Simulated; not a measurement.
# Li4B2Zr, PBE0: a self-consistent calculation at fixed positions

Program: an electronic-structure code (development build), plane waves with its own PAW datasets. The cell is a known structure type with other elements put in, at an estimated volume. It was generated, and needn't be a real material.

## Input

Lengths are in Å, energies in eV and positions fractional. Keys for the starting density, mixing and convergence are left out.

```yaml
crystal:
  lattice:
    - [4.389899, 0.0, 0.0]
    - [-2.194949, 3.801765, 0.0]
    - [-2.194949, 1.267255, 5.635452]
  atoms:
    - { symbol: Li, position: [0.787, 0.213, 0.361] }
    - { symbol: Li, position: [0.213, 0.787, 0.639] }
    - { symbol: Li, position: [0.927, 0.073, 0.781] }
    - { symbol: Li, position: [0.073, 0.927, 0.219] }
    - { symbol: B, position: [0.635, 0.365, 0.905] }
    - { symbol: B, position: [0.365, 0.635, 0.095] }
    - { symbol: Zr, position: [0.5, 0.5, 0.5] }
kpoints:
  mp_grid: { grid: [3, 3, 2], shift: [0, 0, 0] }
magnetization:
  spin_polarized: false
scf:
  occupations: { method: fermi_dirac }
hamiltonian:
  pseudopotentials: { kind: paw }
  xc: pbe0
basis:
  ecutwfc: 420
```

## Result

The hybrid ran on the mesh above. Its free energy and density were then corrected to a 5×5×3 mesh, by adding the change that a PBE run showed between the two meshes.

- Free energy: -5310.8676 eV per cell, -758.6954 eV per atom (its zero depends on the PAW datasets)
- Valence electrons: 30
- k-points at the start of the run: 8
- Spin: not polarised

Electrons near each atom are the smooth valence density's integral over a sphere (radii in Å: Li 1.40, B 1.15, Zr 1.40). The spheres may overlap, only waves up to 11 Å⁻¹ are summed, and the values aren't ionic charges.

| Atom | Electrons |
|---|---|
| Li 1 | 3.08 |
| Li 2 | 3.08 |
| Li 3 | 2.87 |
| Li 4 | 2.87 |
| B 5 | 2.27 |
| B 6 | 2.27 |
| Zr 7 | 10.20 |

Long-wave Fourier components of the smooth valence density, as its integral over the cell times exp(-iG·r), in electrons:

| h k l | d, Å | Re | Im |
|---|---|---|---|
| 0 0 1 | 5.636 | -7.95 | 0.00 |
| 1 -1 -1 | 3.709 | -4.86 | 0.00 |
| 0 1 0 | 3.709 | -4.90 | 0.00 |
| 1 0 0 | 3.709 | -4.90 | 0.00 |
| 0 1 1 | 3.467 | 5.32 | 0.00 |
| 1 0 -1 | 3.467 | 5.32 | 0.00 |
| 1 -1 0 | 3.467 | 5.30 | 0.00 |
| 0 1 -1 | 2.826 | 4.24 | 0.00 |
| 1 0 1 | 2.826 | 4.24 | 0.00 |
| 1 -1 -2 | 2.826 | 4.25 | 0.00 |
| 0 0 2 | 2.818 | 1.97 | 0.00 |
| 0 1 2 | 2.527 | -2.83 | 0.00 |
| 1 0 -2 | 2.527 | -2.83 | 0.00 |
| 1 -1 1 | 2.527 | -2.88 | 0.00 |

This state isn't known to be the ground state.
